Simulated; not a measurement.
# RhCl3Tl2, RPBE: a self-consistent calculation at fixed positions

Program: an electronic-structure code (development build), plane waves with its own PAW datasets. The cell is a crystal's, with a point defect. It was generated, and needn't be a real material.

## Input

Lengths are in Å, energies in eV and positions fractional. Keys for the starting density, mixing and convergence are left out.

```yaml
crystal:
  lattice:
    - [7.108766, -0.218013, 0.144643]
    - [-0.218013, 7.308005, 0.004776]
    - [0.086467, 0.002855, 4.156905]
  atoms:
    - { symbol: Rh, position: [0.002526, 0.008665, 0.031469] }
    - { symbol: Cl, position: [0.239628, 0.236326, 0.015318] }
    - { symbol: Cl, position: [0.76771, 0.772121, 0.01023] }
    - { symbol: Cl, position: [0.216669, 0.765638, 0.007581] }
    - { symbol: Tl, position: [0.996487, 0.501311, 0.523197] }
    - { symbol: Tl, position: [0.484441, 0.983462, 0.483137] }
kpoints:
  mp_grid: { grid: [3, 3, 4], shift: [0.0, 0.0, 0.5] }
magnetization:
  spin_polarized: false
scf:
  occupations: { method: gaussian, width: 0.0717 }
  lower_state_search: "off"
hamiltonian:
  pseudopotentials: { kind: paw }
  xc: rpbe
basis:
  ecutwfc: 420
```

## Result

- Free energy: -32581.3243 eV per cell, -5430.2207 eV per atom (its zero depends on the PAW datasets)
- Energy extrapolated to zero smearing: -32581.3160 eV per cell
- Valence electrons: 64
- k-points at the start of the run: 18
- Spin: not polarised

Electrons near each atom are the smooth valence density's integral over a sphere (radii in Å: Rh 1.40, Cl 1.28, Tl 1.40). The spheres may overlap, only waves up to 11 Å⁻¹ are summed, and the values aren't ionic charges.

| Atom | Electrons |
|---|---|
| Rh 1 | 16.12 |
| Cl 2 | 6.26 |
| Cl 3 | 6.25 |
| Cl 4 | 6.20 |
| Tl 5 | 11.10 |
| Tl 6 | 11.11 |

Long-wave Fourier components of the smooth valence density, as its integral over the cell times exp(-iG·r), in electrons:

| h k l | d, Å | Re | Im |
|---|---|---|---|
| 0 1 0 | 7.298 | 17.6 | 6.70 |
| 1 0 0 | 7.095 | 18.0 | -7.29 |
| 1 -1 0 | 5.248 | 0.20 | -1.37 |
| 1 1 0 | 4.940 | -11.0 | -1.97 |
| 0 0 1 | 4.154 | 9.66 | -3.23 |
| 1 0 1 | 3.651 | 13.1 | -4.40 |
| 0 2 0 | 3.649 | 15.6 | 1.60 |
| 0 1 1 | 3.615 | 13.3 | -1.65 |
| 0 1 -1 | 3.605 | 13.2 | 7.36 |
| 2 0 0 | 3.547 | 15.7 | 0.14 |
| 1 0 -1 | 3.522 | 13.8 | -3.40 |
| 1 -2 0 | 3.328 | 11.2 | 5.96 |
| 1 -1 1 | 3.303 | 30.5 | -3.62 |
| 2 -1 0 | 3.269 | 10.1 | 3.97 |

This state isn't known to be the ground state.
